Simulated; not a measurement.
# O4Zr2, r2SCAN: a self-consistent calculation at fixed positions

Program: an electronic-structure code (development build), plane waves with its own PAW datasets. The cell matches entry 1525705 of the Crystallography Open Database, at 0.967 times its volume per atom.

## Input

Lengths are in Å, energies in eV and positions fractional. Keys for the starting density, mixing and convergence are left out.

```yaml
crystal:
  lattice:
    - [3.53826627, 0.0, 0.0]
    - [0.0, 3.53826627, 0.0]
    - [0.0, 0.0, 5.10482993]
  atoms:
    - { symbol: O, position: [0.0, 0.5, 0.0484] }
    - { symbol: O, position: [0.0, 0.5, 0.5484] }
    - { symbol: O, position: [0.5, 0.0, 0.4516] }
    - { symbol: O, position: [0.5, 0.0, 0.9516] }
    - { symbol: Zr, position: [0.0, 0.0, 0.0] }
    - { symbol: Zr, position: [0.5, 0.5, 0.5] }
kpoints:
  mp_grid: { grid: [5, 5, 4], shift: [0.5, 0.5, 0.5] }
magnetization:
  spin_polarized: false
scf:
  occupations: { method: cold, width: 0.0103 }
  lower_state_search: "off"
hamiltonian:
  pseudopotentials: { kind: paw }
  xc: r2scan
basis:
  ecutwfc: 500
```

## Result

- Free energy: -10664.6670 eV per cell, -1777.4445 eV per atom (its zero depends on the PAW datasets)
- Energy extrapolated to zero smearing: -10664.6670 eV per cell
- Valence electrons: 48
- k-points at the start of the run: 12
- Spin: not polarised

Electrons near each atom are the smooth valence density's integral over a sphere (radii in Å: O 0.95, Zr 1.40). The spheres may overlap, only waves up to 11 Å⁻¹ are summed, and the values aren't ionic charges.

| Atom | Electrons |
|---|---|
| O 1 | 6.10 |
| O 2 | 6.10 |
| O 3 | 6.10 |
| O 4 | 6.10 |
| Zr 5 | 12.24 |
| Zr 6 | 12.24 |

Long-wave Fourier components of the smooth valence density, as its integral over the cell times exp(-iG·r), in electrons:

| h k l | d, Å | Re | Im |
|---|---|---|---|
| 0 1 1 | 2.908 | 11.5 | 0.00 |
| 0 1 -1 | 2.908 | 11.5 | 0.00 |
| 1 0 1 | 2.908 | 11.5 | 0.00 |
| 1 0 -1 | 2.908 | 11.5 | 0.00 |
| 0 0 2 | 2.552 | 23.6 | 0.00 |
| 1 1 0 | 2.502 | -6.75 | 0.00 |
| 1 -1 0 | 2.502 | -6.75 | 0.00 |
| 0 1 2 | 2.070 | 0.00 | 7.52 |
| 0 1 -2 | 2.070 | 0.00 | -7.52 |
| 1 0 2 | 2.070 | 0.00 | -7.52 |
| 1 0 -2 | 2.070 | 0.00 | 7.52 |
| 1 1 2 | 1.787 | -3.55 | 0.00 |
| 1 1 -2 | 1.787 | -3.55 | 0.00 |
| 1 -1 2 | 1.787 | -3.55 | 0.00 |

This state isn't known to be the ground state.
